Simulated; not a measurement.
# Nb2Bi8La2, PBE: a self-consistent calculation at fixed positions

Program: an electronic-structure code (development build), plane waves with its own PAW datasets. The cell is a slab in vacuum. It was generated, and needn't be a real material.

## Input

Lengths are in Å, energies in eV and positions fractional. Keys for the starting density, mixing and convergence are left out.

```yaml
crystal:
  lattice:
    - [10.011644, 0.0, 0.0]
    - [-0.076287, 7.332356, 0.0]
    - [0.0, 0.0, 21.20147673]
  atoms:
    - { symbol: Nb, position: [0.187989, 0.80234, 0.42652336] }
    - { symbol: Nb, position: [0.857059, 0.29932, 0.46417668] }
    - { symbol: Bi, position: [0.345969, 0.126456, 0.40600233] }
    - { symbol: Bi, position: [0.728375, 0.60724, 0.48266597] }
    - { symbol: Bi, position: [0.405613, 0.604923, 0.40091547] }
    - { symbol: Bi, position: [0.659969, 0.083175, 0.48921728] }
    - { symbol: Bi, position: [0.257627, 0.755643, 0.53920455] }
    - { symbol: Bi, position: [0.930386, 0.251426, 0.57615757] }
    - { symbol: Bi, position: [0.098872, 0.459475, 0.43059361] }
    - { symbol: Bi, position: [0.983051, 0.974066, 0.44918658] }
    - { symbol: La, position: [0.785438, 0.82841, 0.59908453] }
    - { symbol: La, position: [0.422266, 0.348719, 0.521934] }
kpoints:
  mp_grid: { grid: [2, 3, 1], shift: [0.0, 0.0, 0.0] }
magnetization:
  spin_polarized: false
scf:
  occupations: { method: cold, width: 0.2052 }
  lower_state_search: "off"
hamiltonian:
  pseudopotentials: { kind: paw }
  xc: pbe
efield:
  axis: 3
  dipole_correction: true
basis:
  ecutwfc: 420
```

## Result

- Free energy: -120768.5647 eV per cell, -10064.0471 eV per atom (its zero depends on the PAW datasets)
- Energy extrapolated to zero smearing: -120768.5443 eV per cell
- Valence electrons: 168
- k-points at the start of the run: 4
- Spin: not polarised

Electrons near each atom are the smooth valence density's integral over a sphere (radii in Å: Nb 1.40, Bi 1.40, La 1.40). The spheres may overlap, only waves up to 11 Å⁻¹ are summed, and the values aren't ionic charges.

| Atom | Electrons |
|---|---|
| Nb 1 | 11.74 |
| Nb 2 | 11.67 |
| Bi 3 | 12.86 |
| Bi 4 | 12.98 |
| Bi 5 | 12.89 |
| Bi 6 | 13.02 |
| Bi 7 | 12.95 |
| Bi 8 | 12.98 |
| Bi 9 | 12.95 |
| Bi 10 | 13.06 |
| La 11 | 8.22 |
| La 12 | 8.25 |

Long-wave Fourier components of the smooth valence density, as its integral over the cell times exp(-iG·r), in electrons:

| h k l | d, Å | Re | Im |
|---|---|---|---|
| 0 0 1 | 21.201 | -152 | -20.9 |
| 0 0 2 | 10.601 | 110 | 35.5 |
| 1 0 0 | 10.011 | 14.2 | -5.29 |
| 1 0 1 | 9.053 | -31.7 | 7.03 |
| 1 0 -1 | 9.053 | 5.00 | -2.59 |
| 0 1 0 | 7.332 | -0.21 | -0.47 |
| 1 0 2 | 7.278 | 38.5 | 0.35 |
| 1 0 -2 | 7.278 | -17.0 | 11.2 |
| 0 0 3 | 7.067 | -58.2 | -40.1 |
| 0 1 1 | 6.930 | 1.29 | 4.69 |
| 0 1 -1 | 6.930 | -0.79 | -2.17 |
| 0 1 2 | 6.030 | -2.08 | -8.04 |
| 0 1 -2 | 6.030 | 1.41 | 1.86 |
| 1 -1 0 | 5.945 | -12.6 | 12.4 |

This state isn't known to be the ground state.
